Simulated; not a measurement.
# Ni2F4, PBE +U: a self-consistent calculation at fixed positions

Program: an electronic-structure code (development build), plane waves with its own PAW datasets. The cell matches entry 2100985 of the Crystallography Open Database, at 1.011 times its volume per atom.

## Input

Lengths are in Å, energies in eV and positions fractional. Keys for the starting density, mixing and convergence are left out.

```yaml
crystal:
  lattice:
    - [4.66673725, 0.0, 0.0]
    - [0.0, 4.66673725, 0.0]
    - [0.0, 0.0, 3.09489881]
  atoms:
    - { symbol: Ni, position: [0.0, 0.0, 0.0], spin: 2.0 }
    - { symbol: Ni, position: [0.5, 0.5, 0.5], spin: -2.0 }
    - { symbol: F, position: [0.30356, 0.30356, 0.0] }
    - { symbol: F, position: [0.19644, 0.80356, 0.5] }
    - { symbol: F, position: [0.69644, 0.69644, 0.0] }
    - { symbol: F, position: [0.80356, 0.19644, 0.5] }
kpoints:
  mp_grid: { grid: [4, 4, 6], shift: [0.0, 0.0, 0.0] }
magnetization:
  spin_polarized: true
scf:
  occupations: { method: fermi_dirac }
hamiltonian:
  pseudopotentials: { kind: paw }
  xc: pbe
  hubbard:
    projectors: all-electron-ortho-atomic
    sites: [{ species: Ni, l: d, u: 4.24, j: 0.9 }]
basis:
  ecutwfc: 420
```

## Result

- Free energy: -14911.8566 eV per cell, -2485.3094 eV per atom (its zero depends on the PAW datasets)
- Energy extrapolated to zero smearing: -14911.8566 eV per cell
- Valence electrons: 64
- k-points at the start of the run: 28
- Spin: collinear
- Total spin moment of the cell: about 0.0 μB

Electrons near each atom are the smooth valence density's integral over a sphere (radii in Å: Ni 1.38, F 0.96). The spheres may overlap, only waves up to 11 Å⁻¹ are summed, and the values aren't ionic charges. The spin moments are the program's own, from other spheres that don't overlap.

| Atom | Electrons | Spin moment, μB |
|---|---|---|
| Ni 1 | 17.52 | 1.72 |
| Ni 2 | 17.52 | -1.72 |
| F 3 | 6.74 | -0.03 |
| F 4 | 6.74 | 0.03 |
| F 5 | 6.74 | -0.03 |
| F 6 | 6.74 | 0.03 |

Long-wave Fourier components of the smooth valence density, as its integral over the cell times exp(-iG·r), in electrons:

| h k l | d, Å | Re | Im |
|---|---|---|---|
| 1 1 0 | 3.300 | 30.3 | 0.00 |
| 1 -1 0 | 3.300 | 30.3 | 0.00 |
| 0 1 1 | 2.579 | 18.3 | 0.00 |
| 0 1 -1 | 2.579 | 18.3 | 0.00 |
| 1 0 1 | 2.579 | 18.3 | 0.00 |
| 1 0 -1 | 2.579 | 18.3 | 0.00 |
| 0 2 0 | 2.333 | 9.03 | 0.00 |
| 2 0 0 | 2.333 | 9.03 | 0.00 |
| 1 1 1 | 2.257 | -16.0 | 0.00 |
| 1 1 -1 | 2.257 | -16.0 | 0.00 |
| 1 -1 1 | 2.257 | 16.0 | 0.00 |
| 1 -1 -1 | 2.257 | 16.0 | 0.00 |
| 1 2 0 | 2.087 | 9.82 | 0.00 |
| 1 -2 0 | 2.087 | -9.82 | 0.00 |

This state isn't known to be the ground state.
